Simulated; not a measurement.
# SbSCa3, revPBE: a self-consistent calculation at fixed positions

Program: an electronic-structure code (development build), plane waves with its own PAW datasets. The cell is a known structure type with other elements put in, at an estimated volume. It was generated, and needn't be a real material.

## Input

Lengths are in Å, energies in eV and positions fractional. Keys for the starting density, mixing and convergence are left out.

```yaml
crystal:
  lattice:
    - [5.06514, 0.0, 0.0]
    - [0.0, 5.06514, 0.0]
    - [0.0, 0.0, 5.06514]
  atoms:
    - { symbol: Sb, position: [0.5, 0.5, 0.5] }
    - { symbol: S, position: [0.0, 0.0, 0.0] }
    - { symbol: Ca, position: [0.0, 0.5, 0.5] }
    - { symbol: Ca, position: [0.5, 0.0, 0.5] }
    - { symbol: Ca, position: [0.5, 0.5, 0.0] }
kpoints:
  mp_grid: { grid: [4, 4, 4], shift: [0.5, 0.5, 0.5] }
magnetization:
  spin_polarized: false
scf:
  occupations: { method: fermi_dirac }
  lower_state_search: "off"
hamiltonian:
  pseudopotentials: { kind: paw }
  xc: revpbe
basis:
  ecutwfc: 420
```

## Result

- Free energy: -12853.6761 eV per cell, -2570.7352 eV per atom (its zero depends on the PAW datasets)
- Energy extrapolated to zero smearing: -12853.6020 eV per cell
- Valence electrons: 51
- k-points at the start of the run: 4
- Spin: not polarised

Electrons near each atom are the smooth valence density's integral over a sphere (radii in Å: Sb 1.40, S 1.32, Ca 1.40). The spheres may overlap, only waves up to 11 Å⁻¹ are summed, and the values aren't ionic charges.

| Atom | Electrons |
|---|---|
| Sb 1 | 14.00 |
| S 2 | 5.09 |
| Ca 3 | 8.79 |
| Ca 4 | 8.79 |
| Ca 5 | 8.79 |

Long-wave Fourier components of the smooth valence density, as its integral over the cell times exp(-iG·r), in electrons:

| h k l | d, Å | Re | Im |
|---|---|---|---|
| 0 0 1 | 5.065 | -15.6 | 0.00 |
| 0 1 0 | 5.065 | -15.6 | 0.00 |
| 1 0 0 | 5.065 | -15.6 | 0.00 |
| 0 1 1 | 3.582 | 7.48 | 0.00 |
| 0 1 -1 | 3.582 | 7.48 | 0.00 |
| 1 0 1 | 3.582 | 7.48 | 0.00 |
| 1 0 -1 | 3.582 | 7.48 | 0.00 |
| 1 1 0 | 3.582 | 7.48 | 0.00 |
| 1 -1 0 | 3.582 | 7.48 | 0.00 |
| 1 1 1 | 2.924 | 10.3 | 0.00 |
| 1 1 -1 | 2.924 | 10.3 | 0.00 |
| 1 -1 1 | 2.924 | 10.3 | 0.00 |
| 1 -1 -1 | 2.924 | 10.3 | 0.00 |
| 0 0 2 | 2.533 | 23.8 | 0.00 |

This state isn't known to be the ground state.
